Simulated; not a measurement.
# Tl2ErSi2, r2SCAN +U: a self-consistent calculation at fixed positions

Program: an electronic-structure code (development build), plane waves with its own PAW datasets. The cell is a known structure type with other elements put in, then strained and with its atoms displaced. It was generated, and needn't be a real material.

## Input

Lengths are in Å, energies in eV and positions fractional. Keys for the starting density, mixing and convergence are left out.

```yaml
crystal:
  lattice:
    - [0.012366, 4.641944, -0.001602]
    - [4.609951, 0.012366, -0.09472]
    - [2.420325, 2.329002, -5.300669]
  atoms:
    - { symbol: Tl, position: [0.765003, 0.248987, 0.474928] }
    - { symbol: Tl, position: [0.255256, 0.74724, 0.501492] }
    - { symbol: Er, position: [0.02127, 0.997875, 0.982733] }
    - { symbol: Si, position: [0.408776, 0.37905, 0.225995] }
    - { symbol: Si, position: [0.621711, 0.623852, 0.755566] }
kpoints:
  mp_grid: { grid: [4, 4, 4], shift: [0.0, 0.0, 0.0] }
magnetization:
  spin_polarized: false
scf:
  occupations: { method: methfessel_paxton, width: 0.0532 }
hamiltonian:
  pseudopotentials: { kind: paw }
  xc: r2scan
  hubbard:
    projectors: all-electron-ortho-atomic
    sites: [{ species: Er, l: f, u_eff: 4.61 }]
basis:
  ecutwfc: 500
```

## Result

- Free energy: -36289.9062 eV per cell, -7257.9812 eV per atom (its zero depends on the PAW datasets)
- Energy extrapolated to zero smearing: -36289.9062 eV per cell
- Valence electrons: 56
- k-points at the start of the run: 36
- Spin: not polarised

Electrons near each atom are the smooth valence density's integral over a sphere (radii in Å: Tl 1.40, Er 1.40, Si 1.40). The spheres may overlap, only waves up to 11 Å⁻¹ are summed, and the values aren't ionic charges.

| Atom | Electrons |
|---|---|
| Tl 1 | 11.56 |
| Tl 2 | 11.55 |
| Er 3 | 19.96 |
| Si 4 | 3.36 |
| Si 5 | 3.34 |

Eigenvalues of the Hubbard occupation matrices (for one spin):

- Er 3 4f: 0.00 0.99 0.99 0.99 1.00 1.00 1.00

Long-wave Fourier components of the smooth valence density, as its integral over the cell times exp(-iG·r), in electrons:

| h k l | d, Å | Re | Im |
|---|---|---|---|
| 0 0 1 | 5.249 | -1.47 | 0.53 |
| 0 1 1 | 4.284 | 12.6 | 1.84 |
| 1 0 1 | 4.246 | 15.4 | -0.32 |
| 1 0 0 | 4.245 | 14.4 | -2.03 |
| 0 1 0 | 4.156 | 14.1 | 0.26 |
| 1 1 1 | 3.279 | 2.87 | -0.64 |
| 1 -1 0 | 3.261 | 2.71 | -1.34 |
| 0 1 2 | 2.844 | 16.9 | 3.68 |
| 1 1 2 | 2.819 | 26.8 | 2.59 |
| 1 -1 -1 | 2.807 | 26.5 | -5.49 |
| 1 0 2 | 2.795 | 13.4 | 1.04 |
| 1 0 -1 | 2.794 | 13.0 | -3.29 |
| 1 1 0 | 2.744 | 26.4 | -2.33 |
| 1 -1 1 | 2.735 | 26.2 | -0.55 |

This state isn't known to be the ground state.
